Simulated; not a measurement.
# O8P2H4Rb2, PBE: a self-consistent calculation at fixed positions

Program: an electronic-structure code (development build), plane waves with its own PAW datasets. The cell matches entry 1530148 of the Crystallography Open Database, at 1.022 times its volume per atom.

## Input

Lengths are in Å, energies in eV and positions fractional. Keys for the starting density, mixing and convergence are left out.

```yaml
crystal:
  lattice:
    - [0.0, 5.373921, 3.646733]
    - [0.0, -5.373921, 3.646733]
    - [5.438376, 0.0, -3.646733]
  atoms:
    - { symbol: O, position: [0.2758, 0.0476, 0.0566] }
    - { symbol: O, position: [0.991, 0.2192, 0.9434] }
    - { symbol: O, position: [0.9692, 0.241, 0.4434] }
    - { symbol: O, position: [0.7976, 0.5258, 0.5566] }
    - { symbol: P, position: [0.0, 0.0, 0.0] }
    - { symbol: P, position: [0.75, 0.25, 0.5] }
    - { symbol: H, position: [0.2784, 0.915, 0.9128] }
    - { symbol: H, position: [0.0022, 0.3656, 0.0872] }
    - { symbol: H, position: [0.1156, 0.2522, 0.5872] }
    - { symbol: H, position: [0.665, 0.5284, 0.4128] }
    - { symbol: Rb, position: [0.5165, 0.5165, 0.0] }
    - { symbol: Rb, position: [0.2665, 0.7665, 0.5] }
    - { symbol: O, position: [0.9748, 0.0312, 0.2292] }
    - { symbol: O, position: [0.802, 0.7456, 0.7708] }
    - { symbol: O, position: [0.4956, 0.052, 0.2708] }
    - { symbol: O, position: [0.7812, 0.2248, 0.7292] }
kpoints:
  mp_grid: { grid: [4, 4, 4], shift: [0.0, 0.0, 0.0] }
magnetization:
  spin_polarized: false
scf:
  occupations: { method: fermi_dirac }
  lower_state_search: "off"
hamiltonian:
  pseudopotentials: { kind: paw }
  xc: pbe
basis:
  ecutwfc: 420
```

## Result

- Free energy: -12636.9305 eV per cell, -789.8082 eV per atom (its zero depends on the PAW datasets)
- Energy extrapolated to zero smearing: -12636.9064 eV per cell
- Valence electrons: 80
- k-points at the start of the run: 18
- Spin: not polarised

Electrons near each atom are the smooth valence density's integral over a sphere (radii in Å: O 0.95, P 1.39, H 0.66, Rb 1.40). The spheres may overlap, only waves up to 11 Å⁻¹ are summed, and the values aren't ionic charges.

| Atom | Electrons |
|---|---|
| O 1 | 5.99 |
| O 2 | 5.99 |
| O 3 | 5.99 |
| O 4 | 5.99 |
| P 5 | 9.55 |
| P 6 | 9.55 |
| H 7 | 0.83 |
| H 8 | 0.83 |
| H 9 | 0.83 |
| H 10 | 0.83 |
| Rb 11 | 7.46 |
| Rb 12 | 7.46 |
| O 13 | 5.96 |
| O 14 | 5.96 |
| O 15 | 5.96 |
| O 16 | 5.96 |

Long-wave Fourier components of the smooth valence density, as its integral over the cell times exp(-iG·r), in electrons:

| h k l | d, Å | Re | Im |
|---|---|---|---|
| 0 1 0 | 5.277 | 9.65 | -11.2 |
| 0 1 -1 | 5.277 | 11.2 | 9.65 |
| 1 0 0 | 5.277 | 11.2 | 9.65 |
| 1 0 -1 | 5.277 | 9.65 | -11.2 |
| 1 -1 1 | 3.822 | 19.6 | 0.00 |
| 1 -1 -1 | 3.822 | 19.6 | 0.00 |
| 0 1 1 | 3.108 | 3.09 | -13.0 |
| 0 1 -2 | 3.108 | -13.0 | -3.09 |
| 1 0 1 | 3.108 | -13.0 | -3.09 |
| 1 0 -2 | 3.108 | 3.09 | -13.0 |
| 1 -2 0 | 3.084 | -14.9 | -5.25 |
| 1 -2 1 | 3.084 | 5.25 | -14.9 |
| 2 -1 0 | 3.084 | 5.25 | 14.9 |
| 2 -1 -1 | 3.084 | -14.9 | 5.25 |

This state isn't known to be the ground state.
